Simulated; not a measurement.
# O3TiLa, revPBE0: a self-consistent calculation at fixed positions

Program: an electronic-structure code (development build), plane waves with its own PAW datasets. The cell is strained, with displaced atoms. It was generated, and needn't be a real material.

## Input

Lengths are in Å, energies in eV and positions fractional. Keys for the starting density, mixing and convergence are left out.

```yaml
crystal:
  lattice:
    - [3.872466, 0.000155, 0.000198]
    - [0.000155, 3.872027, -1.1e-05]
    - [0.000198, -1.1e-05, 3.872359]
  atoms:
    - { symbol: O, position: [0.513645, 0.453841, 0.058373] }
    - { symbol: O, position: [0.00302, 0.54605, 0.510499] }
    - { symbol: O, position: [0.478784, 0.018827, 0.534893] }
    - { symbol: Ti, position: [0.458568, 0.483135, 0.5295], spin: 1.0 }
    - { symbol: La, position: [0.007156, 0.027032, 0.012982] }
kpoints:
  mp_grid: { grid: [5, 5, 5], shift: [0, 0, 0] }
magnetization:
  spin_polarized: true
scf:
  occupations: { method: gaussian, width: 0.0597 }
hamiltonian:
  pseudopotentials: { kind: paw }
  xc: revpbe0
basis:
  ecutwfc: 420
```

## Result

- Free energy: -10472.5921 eV per cell, -2094.5184 eV per atom (its zero depends on the PAW datasets)
- Energy extrapolated to zero smearing: -10472.5919 eV per cell
- Valence electrons: 41
- k-points at the start of the run: 63
- Spin: collinear
- Total spin moment of the cell: about 1.0 μB

Electrons near each atom are the smooth valence density's integral over a sphere (radii in Å: O 0.95, Ti 1.40, La 1.40). The spheres may overlap, only waves up to 11 Å⁻¹ are summed, and the values aren't ionic charges. The spin moments are the program's own, from other spheres that don't overlap.

| Atom | Electrons | Spin moment, μB |
|---|---|---|
| O 1 | 5.85 | 0.02 |
| O 2 | 5.85 | 0.00 |
| O 3 | 5.86 | 0.00 |
| Ti 4 | 12.74 | 0.52 |
| La 5 | 8.12 | 0.05 |

Long-wave Fourier components of the smooth valence density, as its integral over the cell times exp(-iG·r), in electrons:

| h k l | d, Å | Re | Im |
|---|---|---|---|
| 1 0 0 | 3.873 | -7.79 | -2.85 |
| 0 0 1 | 3.872 | -8.12 | 0.74 |
| 0 1 0 | 3.872 | -7.73 | -2.52 |
| 1 0 1 | 2.738 | 6.26 | 1.98 |
| 1 1 0 | 2.738 | 5.35 | 3.83 |
| 1 0 -1 | 2.738 | 5.05 | 3.15 |
| 0 1 -1 | 2.738 | 6.34 | -2.39 |
| 0 1 1 | 2.738 | 5.72 | -1.13 |
| 1 -1 0 | 2.738 | 5.85 | -2.34 |
| 1 1 1 | 2.236 | 6.82 | -4.24 |
| 1 -1 1 | 2.236 | 6.11 | -1.31 |
| 1 1 -1 | 2.236 | 7.26 | -1.28 |
| 1 -1 -1 | 2.236 | 6.82 | 1.29 |
| 2 0 0 | 1.936 | 13.9 | 2.35 |

This state isn't known to be the ground state. A hybrid can settle in a wrong state on a partly filled d or f shell, so these values are doubtful.
